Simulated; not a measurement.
# C8Sc6Rh2, BLYP: a self-consistent calculation at fixed positions

Program: an electronic-structure code (development build), plane waves with its own PAW datasets. The cell is a slab in vacuum. It was generated, and needn't be a real material.

## Input

Lengths are in Å, energies in eV and positions fractional. Keys for the starting density, mixing and convergence are left out.

```yaml
crystal:
  lattice:
    - [6.820689, 0.0, 0.0]
    - [2.44791, -5.183711, 0.0]
    - [0.0, 0.0, 16.339295]
  atoms:
    - { symbol: C, position: [0.262851, 0.521173, 0.253596] }
    - { symbol: C, position: [0.281543, 0.733436, 0.299531] }
    - { symbol: C, position: [0.725546, 0.992322, 0.309837] }
    - { symbol: C, position: [0.725809, 0.79286, 0.251967] }
    - { symbol: Sc, position: [0.384105, 0.428724, 0.121871] }
    - { symbol: Sc, position: [0.607452, 0.789592, 0.122419] }
    - { symbol: Sc, position: [0.993581, 0.946303, 0.203832] }
    - { symbol: Sc, position: [0.973224, 0.287068, 0.027122] }
    - { symbol: C, position: [0.730023, 0.155776, 0.079698] }
    - { symbol: C, position: [0.716438, 0.362868, 0.143647] }
    - { symbol: C, position: [0.255091, 0.081033, 0.143467] }
    - { symbol: C, position: [0.25821, 0.884944, 0.076043] }
    - { symbol: Rh, position: [0.979451, 0.461006, 0.197205] }
    - { symbol: Rh, position: [0.976029, 0.767629, 0.035195] }
    - { symbol: Sc, position: [0.615003, 0.466898, 0.284661] }
    - { symbol: Sc, position: [0.355958, 0.105651, 0.273943] }
kpoints:
  mp_grid: { grid: [3, 4, 1], shift: [0.5, 0.0, 0.0] }
magnetization:
  spin_polarized: false
scf:
  occupations: { method: gaussian, width: 0.0223 }
  lower_state_search: "off"
hamiltonian:
  pseudopotentials: { kind: paw }
  xc: blyp
basis:
  ecutwfc: 420
```

## Result

- Free energy: -27699.3002 eV per cell, -1731.2063 eV per atom (its zero depends on the PAW datasets)
- Energy extrapolated to zero smearing: -27699.3000 eV per cell
- Valence electrons: 132
- k-points at the start of the run: 7
- Spin: not polarised

Electrons near each atom are the smooth valence density's integral over a sphere (radii in Å: C 1.06, Sc 1.40, Rh 1.40). The spheres may overlap, only waves up to 11 Å⁻¹ are summed, and the values aren't ionic charges.

| Atom | Electrons |
|---|---|
| C 1 | 4.03 |
| C 2 | 3.88 |
| C 3 | 3.77 |
| C 4 | 4.03 |
| Sc 5 | 9.80 |
| Sc 6 | 9.85 |
| Sc 7 | 9.68 |
| Sc 8 | 9.58 |
| C 9 | 3.84 |
| C 10 | 4.00 |
| C 11 | 3.90 |
| C 12 | 3.76 |
| Rh 13 | 16.44 |
| Rh 14 | 16.13 |
| Sc 15 | 9.75 |
| Sc 16 | 9.77 |

Long-wave Fourier components of the smooth valence density, as its integral over the cell times exp(-iG·r), in electrons:

| h k l | d, Å | Re | Im |
|---|---|---|---|
| 0 0 1 | 16.339 | 56.0 | -92.7 |
| 0 0 2 | 8.170 | -25.8 | -46.8 |
| 1 0 0 | 6.168 | 17.9 | 4.48 |
| 1 0 1 | 5.770 | 23.5 | 0.97 |
| 1 0 -1 | 5.770 | 20.7 | 6.28 |
| 0 0 3 | 5.446 | -1.74 | 2.81 |
| 1 1 0 | 5.213 | -4.94 | 2.08 |
| 0 1 0 | 5.184 | -7.66 | 5.52 |
| 1 1 1 | 4.967 | -3.85 | 8.94 |
| 1 1 -1 | 4.967 | -0.33 | -1.85 |
| 0 1 1 | 4.941 | -1.95 | 13.3 |
| 0 1 -1 | 4.941 | -3.50 | -1.96 |
| 1 0 2 | 4.922 | 16.2 | -9.86 |
| 1 0 -2 | 4.922 | 12.7 | 15.8 |

This state isn't known to be the ground state.
